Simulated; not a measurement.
# CeAs, a composed functional: a self-consistent calculation at fixed positions

Program: an electronic-structure code (development build), plane waves with its own PAW datasets. The cell is a known structure type with other elements put in, then strained and with its atoms displaced. It was generated, and needn't be a real material.

## Input

Lengths are in Å, energies in eV and positions fractional. Keys for the starting density, mixing and convergence are left out.

```yaml
crystal:
  lattice:
    - [0.008734, 3.009487, 2.993913]
    - [3.012825, 0.003768, 2.99888]
    - [3.001444, 3.003072, 0.015149]
  atoms:
    - { symbol: Ce, position: [0.030547, 0.017507, 0.924149], spin: 1.0 }
    - { symbol: As, position: [0.47628, 0.475325, 0.58211] }
kpoints:
  mp_grid: { grid: [3, 3, 3], shift: [0, 0, 0] }
magnetization:
  spin_polarized: true
scf:
  occupations: { method: methfessel_paxton, width: 0.0155 }
hamiltonian:
  pseudopotentials: { kind: paw }
  xc:
    exchange: pbe
    correlation: pbe
    exx: { coeff: 0.16, omega: 0.253 }
basis:
  ecutwfc: 420
```

## Result

The hybrid ran on the mesh above. Its free energy and density were then corrected to a 5×5×5 mesh, by adding the change that a PBE run showed between the two meshes.

- Free energy: -11437.1324 eV per cell, -5718.5662 eV per atom (its zero depends on the PAW datasets)
- Valence electrons: 27
- k-points at the start of the run: 14
- Spin: collinear
- Total spin moment of the cell: about 1.0 μB

Electrons near each atom are the smooth valence density's integral over a sphere (radii in Å: Ce 1.40, As 1.40). The spheres may overlap, only waves up to 11 Å⁻¹ are summed, and the values aren't ionic charges. The spin moments are the program's own, from other spheres that don't overlap.

| Atom | Electrons | Spin moment, μB |
|---|---|---|
| Ce 1 | 9.39 | 0.93 |
| As 2 | 14.37 | -0.03 |

Long-wave Fourier components of the smooth valence density, as its integral over the cell times exp(-iG·r), in electrons:

| h k l | d, Å | Re | Im |
|---|---|---|---|
| 1 1 1 | 3.473 | -5.25 | 3.33 |
| 0 1 0 | 3.467 | -5.31 | -2.34 |
| 1 0 0 | 3.460 | -5.40 | -2.73 |
| 0 0 1 | 3.450 | -4.61 | 8.11 |
| 1 0 1 | 3.004 | 13.9 | -2.40 |
| 0 1 1 | 3.003 | 13.8 | -1.99 |
| 1 1 0 | 2.989 | 14.0 | 1.72 |
| 1 2 1 | 2.125 | 9.49 | -0.30 |
| 1 -1 0 | 2.125 | 9.48 | -0.20 |
| 1 1 2 | 2.123 | 7.19 | -3.84 |
| 2 1 1 | 2.123 | 9.47 | -0.51 |
| 0 1 -1 | 2.115 | 7.50 | 3.61 |
| 1 0 -1 | 2.111 | 7.41 | 3.45 |
| 1 2 2 | 1.813 | -4.54 | 3.92 |

This state isn't known to be the ground state. An open f shell has many self-consistent states, and a run often ends in a higher one.
